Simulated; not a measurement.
# P4Cu2Y2, PBEsol with spin-orbit coupling: a self-consistent calculation at fixed positions

Program: an electronic-structure code (development build), plane waves with its own PAW datasets. The cell is strained, with displaced atoms. It was generated, and needn't be a real material.

## Input

Lengths are in Å, energies in eV and positions fractional. Keys for the starting density, mixing and convergence are left out.

```yaml
crystal:
  lattice:
    - [2.553802, 2.598428, 0.018674]
    - [2.621112, -2.665019, 0.016311]
    - [-0.06411, -0.004284, -9.630828]
  atoms:
    - { symbol: P, position: [0.341319, 0.2075, 0.000649] }
    - { symbol: P, position: [0.801238, 0.806669, 0.987661] }
    - { symbol: Cu, position: [0.239484, 0.24394, 0.496421], spin: 1, spin_axis: [-0.00666, -0.00044, -0.99998] }
    - { symbol: Cu, position: [0.811274, 0.70203, 0.502825], spin: 1, spin_axis: [-0.00666, -0.00044, -0.99998] }
    - { symbol: "Y", position: [0.250656, 0.736044, 0.778113] }
    - { symbol: "Y", position: [0.75788, 0.213564, 0.221747] }
    - { symbol: P, position: [0.174394, 0.756389, 0.359084] }
    - { symbol: P, position: [0.722925, 0.247756, 0.654414] }
kpoints:
  mp_grid: { grid: [5, 5, 2], shift: [0.5, 0.5, 0.0] }
magnetization:
  noncollinear: true
  spin_orbit: true
scf:
  occupations: { method: fermi_dirac }
hamiltonian:
  pseudopotentials: { kind: paw_fr }
  xc: pbesol
basis:
  ecutwfc: 420
```

## Result

- Free energy: -23735.9477 eV per cell, -2966.9935 eV per atom (its zero depends on the PAW datasets)
- Energy extrapolated to zero smearing: -23735.9133 eV per cell
- Valence electrons: 80
- k-points at the start of the run: 50
- Spin: spinor wavefunctions, with every site's spin moment under 0.01 μB

Electrons near each atom are the smooth valence density's integral over a sphere (radii in Å: P 1.39, Cu 1.40, Y 1.40). The spheres may overlap, only waves up to 11 Å⁻¹ are summed, and the values aren't ionic charges.

| Atom | Electrons |
|---|---|
| P 1 | 4.72 |
| P 2 | 4.72 |
| Cu 3 | 19.12 |
| Cu 4 | 19.34 |
| Y 5 | 9.07 |
| Y 6 | 9.07 |
| P 7 | 5.30 |
| P 8 | 4.80 |

Long-wave Fourier components of the smooth valence density, as its integral over the cell times exp(-iG·r), in electrons:

| h k l | d, Å | Re | Im |
|---|---|---|---|
| 0 0 1 | 9.630 | -29.7 | 0.49 |
| 0 0 2 | 4.815 | 23.7 | 0.82 |
| 0 1 0 | 3.737 | -1.44 | -0.60 |
| 1 0 0 | 3.643 | 7.45 | -0.63 |
| 0 1 -1 | 3.495 | 14.4 | 2.52 |
| 0 1 1 | 3.474 | -3.36 | -1.52 |
| 1 0 -1 | 3.419 | -15.4 | 2.73 |
| 1 0 1 | 3.396 | -0.12 | 0.00 |
| 0 0 3 | 3.210 | -27.9 | -0.35 |
| 0 1 -2 | 2.965 | 2.64 | -0.30 |
| 0 1 2 | 2.940 | -9.36 | -0.81 |
| 1 0 -2 | 2.920 | -1.71 | -2.11 |
| 1 0 2 | 2.891 | 13.0 | -0.24 |
| 1 -1 0 | 2.631 | 15.2 | -8.51 |

This state isn't known to be the ground state.
